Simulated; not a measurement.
# SnS, PBE: a self-consistent calculation at fixed positions

Program: an electronic-structure code (development build), plane waves with its own PAW datasets. The cell is a known structure type with other elements put in, at an estimated volume. It was generated, and needn't be a real material.

## Input

Lengths are in Å, energies in eV and positions fractional. Keys for the starting density, mixing and convergence are left out.

```yaml
crystal:
  lattice:
    - [0.0, 2.815926, 2.815926]
    - [2.815926, 0.0, 2.815926]
    - [2.815926, 2.815926, 0.0]
  atoms:
    - { symbol: Sn, position: [0.0, 0.0, 0.0] }
    - { symbol: S, position: [0.5, 0.5, 0.5] }
kpoints:
  mp_grid: { grid: [6, 6, 6], shift: [0.0, 0.0, 0.0] }
magnetization:
  spin_polarized: false
scf:
  occupations: { method: fermi_dirac, width: 0.0274 }
  lower_state_search: "off"
hamiltonian:
  pseudopotentials: { kind: paw }
  xc: pbe
basis:
  ecutwfc: 420
```

## Result

- Free energy: -6927.0147 eV per cell, -3463.5074 eV per atom (its zero depends on the PAW datasets)
- Energy extrapolated to zero smearing: -6927.0147 eV per cell
- Valence electrons: 20
- k-points at the start of the run: 16
- Spin: not polarised

Electrons near each atom are the smooth valence density's integral over a sphere (radii in Å: Sn 1.40, S 1.32). The spheres may overlap, only waves up to 11 Å⁻¹ are summed, and the values aren't ionic charges.

| Atom | Electrons |
|---|---|
| Sn 1 | 12.10 |
| S 2 | 5.31 |

Long-wave Fourier components of the smooth valence density, as its integral over the cell times exp(-iG·r), in electrons:

| h k l | d, Å | Re | Im |
|---|---|---|---|
| 0 0 1 | 3.252 | 5.66 | 0.00 |
| 0 1 0 | 3.252 | 5.66 | 0.00 |
| 1 0 0 | 3.252 | 5.66 | 0.00 |
| 1 1 1 | 3.252 | 5.66 | 0.00 |
| 0 1 1 | 2.816 | 10.0 | 0.00 |
| 1 0 1 | 2.816 | 10.0 | 0.00 |
| 1 1 0 | 2.816 | 10.0 | 0.00 |
| 0 1 -1 | 1.991 | 5.97 | 0.00 |
| 1 0 -1 | 1.991 | 5.97 | 0.00 |
| 1 1 2 | 1.991 | 5.97 | 0.00 |
| 1 2 1 | 1.991 | 5.97 | 0.00 |
| 1 -1 0 | 1.991 | 5.97 | 0.00 |
| 2 1 1 | 1.991 | 5.97 | 0.00 |
| 1 1 -1 | 1.698 | 3.87 | 0.00 |

This state isn't known to be the ground state.
